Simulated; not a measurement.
# Au3Cu, a composed functional: a self-consistent calculation at fixed positions

Program: an electronic-structure code (development build), plane waves with its own PAW datasets. The cell is strained, with displaced atoms. It was generated, and needn't be a real material.

## Input

Lengths are in Å, energies in eV and positions fractional. Keys for the starting density, mixing and convergence are left out.

```yaml
crystal:
  lattice:
    - [4.03744, 0.002065, 0.001126]
    - [0.002065, 4.037648, -0.024299]
    - [0.001126, -0.024299, 4.071492]
  atoms:
    - { symbol: Au, position: [0.034181, 0.522305, 0.485462] }
    - { symbol: Au, position: [0.517184, 0.982374, 0.523758] }
    - { symbol: Au, position: [0.476622, 0.507125, 0.987001] }
    - { symbol: Cu, position: [0.994303, 0.973507, 0.994453] }
kpoints:
  mp_grid: { grid: [5, 5, 5], shift: [0.5, 0.5, 0.5] }
magnetization:
  spin_polarized: false
scf:
  occupations: { method: fermi_dirac }
  lower_state_search: "off"
hamiltonian:
  pseudopotentials: { kind: paw }
  xc: { exchange: { rpbe: 0.3, pbe: 0.7 }, correlation: pbe }
basis:
  ecutwfc: 420
```

## Result

- Free energy: -46087.2154 eV per cell, -11521.8039 eV per atom (its zero depends on the PAW datasets)
- Energy extrapolated to zero smearing: -46087.1863 eV per cell
- Valence electrons: 76
- k-points at the start of the run: 63
- Spin: not polarised

Electrons near each atom are the smooth valence density's integral over a sphere (radii in Å: Au 1.40, Cu 1.40). The spheres may overlap, only waves up to 11 Å⁻¹ are summed, and the values aren't ionic charges.

| Atom | Electrons |
|---|---|
| Au 1 | 17.90 |
| Au 2 | 17.86 |
| Au 3 | 17.87 |
| Cu 4 | 18.36 |

Long-wave Fourier components of the smooth valence density, as its integral over the cell times exp(-iG·r), in electrons:

| h k l | d, Å | Re | Im |
|---|---|---|---|
| 0 0 1 | 4.071 | 2.00 | 2.58 |
| 1 0 0 | 4.037 | 1.76 | -3.04 |
| 0 1 0 | 4.037 | 1.70 | 6.94 |
| 0 1 -1 | 2.884 | 3.05 | -2.19 |
| 1 0 1 | 2.868 | 3.00 | -3.02 |
| 1 0 -1 | 2.866 | 3.56 | 3.13 |
| 1 1 0 | 2.856 | 3.39 | 7.87 |
| 1 -1 0 | 2.853 | 3.01 | 3.53 |
| 0 1 1 | 2.850 | 2.76 | 2.33 |
| 1 1 -1 | 2.347 | 38.4 | -0.20 |
| 1 -1 1 | 2.346 | 38.6 | -1.87 |
| 1 1 1 | 2.329 | 38.3 | 1.00 |
| 1 -1 -1 | 2.327 | 38.8 | -3.20 |
| 0 0 2 | 2.036 | 32.8 | 1.17 |

This state isn't known to be the ground state.
